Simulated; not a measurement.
# Ta4O10, r2SCAN: a self-consistent calculation at fixed positions

Program: an electronic-structure code (development build), plane waves with its own PAW datasets. The cell is strained, with displaced atoms. It was generated, and needn't be a real material.

## Input

Lengths are in Å, energies in eV and positions fractional. Keys for the starting density, mixing and convergence are left out.

```yaml
crystal:
  lattice:
    - [6.43461462, 2.47213168, -0.0379652]
    - [6.41350092, -2.41651536, -0.01648651]
    - [1.39145731, 0.02963125, -5.53213823]
  atoms:
    - { symbol: Ta, position: [0.38748592, 0.88737636, 0.73658215] }
    - { symbol: Ta, position: [0.10909065, 0.6135818, 0.75981807] }
    - { symbol: Ta, position: [0.61039299, 0.11078798, 0.25982134] }
    - { symbol: Ta, position: [0.88940011, 0.38996071, 0.23724306] }
    - { symbol: O, position: [0.10296679, 0.89948997, 0.74896226] }
    - { symbol: O, position: [0.89622039, 0.10673628, 0.24944075] }
    - { symbol: O, position: [0.44208978, 0.33863484, 0.00985901] }
    - { symbol: O, position: [0.66272418, 0.55947758, 0.49355893] }
    - { symbol: O, position: [0.56012362, 0.66180732, 0.99288476] }
    - { symbol: O, position: [0.33500062, 0.44331008, 0.5094] }
    - { symbol: O, position: [0.7287991, 0.86669917, 0.64402333] }
    - { symbol: O, position: [0.12936928, 0.27306737, 0.85726556] }
    - { symbol: O, position: [0.27036153, 0.13121009, 0.3538507] }
    - { symbol: O, position: [0.86702635, 0.72948141, 0.1418643] }
kpoints:
  mp_grid: { grid: [4, 4, 3], shift: [0.0, 0.0, 0.5] }
magnetization:
  spin_polarized: false
scf:
  occupations: { method: cold, width: 0.1518 }
  lower_state_search: "off"
hamiltonian:
  pseudopotentials: { kind: paw }
  xc: r2scan
basis:
  ecutwfc: 500
```

## Result

- Free energy: -45478.7804 eV per cell, -3248.4843 eV per atom (its zero depends on the PAW datasets)
- Energy extrapolated to zero smearing: -45478.7804 eV per cell
- Valence electrons: 112
- k-points at the start of the run: 26
- Spin: not polarised

Electrons near each atom are the smooth valence density's integral over a sphere (radii in Å: Ta 1.40, O 0.95). The spheres may overlap, only waves up to 11 Å⁻¹ are summed, and the values aren't ionic charges.

| Atom | Electrons |
|---|---|
| Ta 1 | 12.11 |
| Ta 2 | 12.20 |
| Ta 3 | 12.15 |
| Ta 4 | 12.17 |
| O 5 | 5.86 |
| O 6 | 5.84 |
| O 7 | 5.93 |
| O 8 | 5.94 |
| O 9 | 5.90 |
| O 10 | 5.96 |
| O 11 | 5.79 |
| O 12 | 5.80 |
| O 13 | 5.80 |
| O 14 | 5.82 |

Long-wave Fourier components of the smooth valence density, as its integral over the cell times exp(-iG·r), in electrons:

| h k l | d, Å | Re | Im |
|---|---|---|---|
| 1 1 0 | 6.223 | -10.5 | -0.38 |
| 0 0 1 | 5.526 | 0.10 | -0.02 |
| 1 1 1 | 4.759 | -0.08 | 0.35 |
| 1 0 0 | 4.560 | -0.93 | 0.12 |
| 0 1 0 | 4.540 | -1.33 | 0.23 |
| 1 1 -1 | 3.701 | -0.03 | -0.24 |
| 1 0 1 | 3.701 | 26.5 | 0.60 |
| 0 1 1 | 3.659 | -26.8 | -0.37 |
| 0 1 -1 | 3.374 | 20.4 | -0.30 |
| 1 0 -1 | 3.358 | -20.0 | 0.09 |
| 2 1 0 | 3.173 | 2.52 | -0.42 |
| 1 2 0 | 3.154 | 2.76 | -0.23 |
| 2 2 0 | 3.112 | -26.6 | -0.24 |
| 2 2 1 | 3.054 | 0.43 | 0.05 |

This state isn't known to be the ground state.
